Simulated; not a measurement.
# Na4Au4O8, a composed functional: a self-consistent calculation at fixed positions

Program: an electronic-structure code (development build), plane waves with its own PAW datasets. The cell is a slab in vacuum. It was generated, and needn't be a real material.

## Input

Lengths are in Å, energies in eV and positions fractional. Keys for the starting density, mixing and convergence are left out.

```yaml
crystal:
  lattice:
    - [7.023548, 0.0, 0.0]
    - [1.12923, -6.040225, 0.0]
    - [0.0, 0.0, 18.294181]
  atoms:
    - { symbol: Na, position: [0.809078, 0.437602, 0.045168] }
    - { symbol: Na, position: [0.104039, 0.543277, 0.215879] }
    - { symbol: Na, position: [0.263847, 0.655882, 0.03044] }
    - { symbol: Na, position: [0.600693, 0.790298, 0.204211] }
    - { symbol: Au, position: [0.986364, 0.172755, 0.153314] }
    - { symbol: Au, position: [0.315337, 0.312771, 0.331939] }
    - { symbol: Au, position: [0.391787, 0.040828, 0.07518] }
    - { symbol: Au, position: [0.680713, 0.155212, 0.250062] }
    - { symbol: O, position: [0.235937, 0.90365, 0.1348] }
    - { symbol: O, position: [0.509267, 0.000417, 0.316969] }
    - { symbol: O, position: [0.507545, 0.22311, 0.013631] }
    - { symbol: O, position: [0.832572, 0.402625, 0.18903] }
    - { symbol: O, position: [0.180152, 0.316756, 0.103643] }
    - { symbol: O, position: [0.465252, 0.473825, 0.270436] }
    - { symbol: O, position: [0.598951, 0.828594, 0.04931] }
    - { symbol: O, position: [0.886304, 0.959635, 0.236853] }
kpoints:
  mp_grid: { grid: [3, 3, 1], shift: [0.5, 0.5, 0.0] }
magnetization:
  spin_polarized: false
scf:
  occupations: { method: fermi_dirac }
  lower_state_search: "off"
hamiltonian:
  pseudopotentials: { kind: paw }
  xc: { exchange: rpw86, correlation: none }
basis:
  ecutwfc: 420
```

## Result

- Free energy: -62834.9651 eV per cell, -3927.1853 eV per atom (its zero depends on the PAW datasets)
- Energy extrapolated to zero smearing: -62834.7688 eV per cell
- Valence electrons: 160
- k-points at the start of the run: 5
- Spin: not polarised

Electrons near each atom are the smooth valence density's integral over a sphere (radii in Å: Na 1.40, Au 1.40, O 0.95). The spheres may overlap, only waves up to 11 Å⁻¹ are summed, and the values aren't ionic charges.

| Atom | Electrons |
|---|---|
| Na 1 | 8.19 |
| Na 2 | 8.31 |
| Na 3 | 8.20 |
| Na 4 | 8.32 |
| Au 5 | 18.46 |
| Au 6 | 17.78 |
| Au 7 | 18.67 |
| Au 8 | 18.36 |
| O 9 | 5.67 |
| O 10 | 5.45 |
| O 11 | 5.52 |
| O 12 | 5.78 |
| O 13 | 5.61 |
| O 14 | 5.52 |
| O 15 | 5.60 |
| O 16 | 5.78 |

Long-wave Fourier components of the smooth valence density, as the integral over the cell of the density times exp(-iG·r), in electrons:

| h k l | d, Å | Re | Im |
|---|---|---|---|
| 0 0 1 | 18.294 | 59.5 | -114 |
| 0 0 2 | 9.147 | -30.8 | -46.8 |
| 1 0 0 | 6.904 | -20.1 | -9.47 |
| 1 0 1 | 6.459 | -1.25 | 4.77 |
| 1 0 -1 | 6.459 | -0.26 | -11.8 |
| 0 0 3 | 6.098 | 7.31 | -2.03 |
| 0 1 0 | 6.040 | 15.8 | -39.4 |
| 0 1 1 | 5.736 | -21.4 | -14.3 |
| 0 1 -1 | 5.736 | 43.2 | 10.0 |
| 1 0 2 | 5.511 | -4.58 | -35.9 |
| 1 0 -2 | 5.511 | -10.3 | 0.67 |
| 0 1 2 | 5.040 | -2.11 | 1.06 |
| 0 1 -2 | 5.040 | -3.13 | 32.1 |
| 1 1 0 | 5.027 | -16.7 | 2.66 |

This state isn't known to be the ground state.
